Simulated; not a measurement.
# I2N2Ca4, r2SCAN: a self-consistent calculation at fixed positions

Program: an electronic-structure code (development build), plane waves with its own PAW datasets. The cell is disordered. It was generated, and needn't be a real material.

## Input

Lengths are in Å, energies in eV and positions fractional. Keys for the starting density, mixing and convergence are left out.

```yaml
crystal:
  lattice:
    - [8.353662, -0.013341, 1.748213]
    - [0.183581, 5.661044, 0.168059]
    - [-0.345556, 2.494054, 5.989474]
  atoms:
    - { symbol: I, position: [0.614532, 0.682754, 0.106188] }
    - { symbol: I, position: [0.055426, 0.098366, 0.306937] }
    - { symbol: "N", position: [0.84102, 0.437585, 0.381435] }
    - { symbol: "N", position: [0.713062, 0.968797, 0.65432] }
    - { symbol: Ca, position: [0.19893, 0.481433, 0.544191] }
    - { symbol: Ca, position: [0.091877, 0.762113, 0.960509] }
    - { symbol: Ca, position: [0.807382, 0.285378, 0.88867] }
    - { symbol: Ca, position: [0.457392, 0.062173, 0.362514] }
kpoints:
  mp_grid: { grid: [2, 4, 3], shift: [0.5, 0.0, 0.0] }
magnetization:
  spin_polarized: false
scf:
  occupations: { method: fermi_dirac, width: 0.0206 }
  lower_state_search: "off"
hamiltonian:
  pseudopotentials: { kind: paw }
  xc: r2scan
basis:
  ecutwfc: 500
```

## Result

- Free energy: -23106.7491 eV per cell, -2888.3436 eV per atom (its zero depends on the PAW datasets)
- Energy extrapolated to zero smearing: -23106.7457 eV per cell
- Valence electrons: 84
- k-points at the start of the run: 12
- Spin: not polarised

Electrons near each atom are the smooth valence density's integral over a sphere (radii in Å: I 1.40, N 1.02, Ca 1.40). The spheres may overlap, only waves up to 11 Å⁻¹ are summed, and the values aren't ionic charges.

| Atom | Electrons |
|---|---|
| I 1 | 15.01 |
| I 2 | 15.03 |
| N 3 | 4.29 |
| N 4 | 4.26 |
| Ca 5 | 8.32 |
| Ca 6 | 8.28 |
| Ca 7 | 8.25 |
| Ca 8 | 8.26 |

Long-wave Fourier components of the smooth valence density, as the integral over the cell of the density times exp(-iG·r), in electrons:

| h k l | d, Å | Re | Im |
|---|---|---|---|
| 1 0 0 | 8.453 | 9.39 | 6.51 |
| 0 0 1 | 5.876 | 0.99 | -18.5 |
| 0 1 0 | 5.169 | 4.33 | 0.26 |
| 1 0 1 | 5.157 | -6.22 | 14.4 |
| 0 1 1 | 5.031 | -6.46 | 9.01 |
| 1 0 -1 | 4.549 | -0.37 | 11.2 |
| 1 1 1 | 4.512 | -11.8 | -5.76 |
| 1 -1 0 | 4.453 | 3.14 | 8.12 |
| 1 1 0 | 4.368 | 1.09 | -14.6 |
| 2 0 0 | 4.227 | 3.82 | -21.4 |
| 1 -1 -1 | 4.157 | 6.81 | 11.6 |
| 2 0 1 | 3.671 | -6.61 | -28.2 |
| 2 1 1 | 3.395 | -2.24 | 0.22 |
| 2 -1 0 | 3.307 | -2.32 | -2.72 |

This state isn't known to be the ground state.
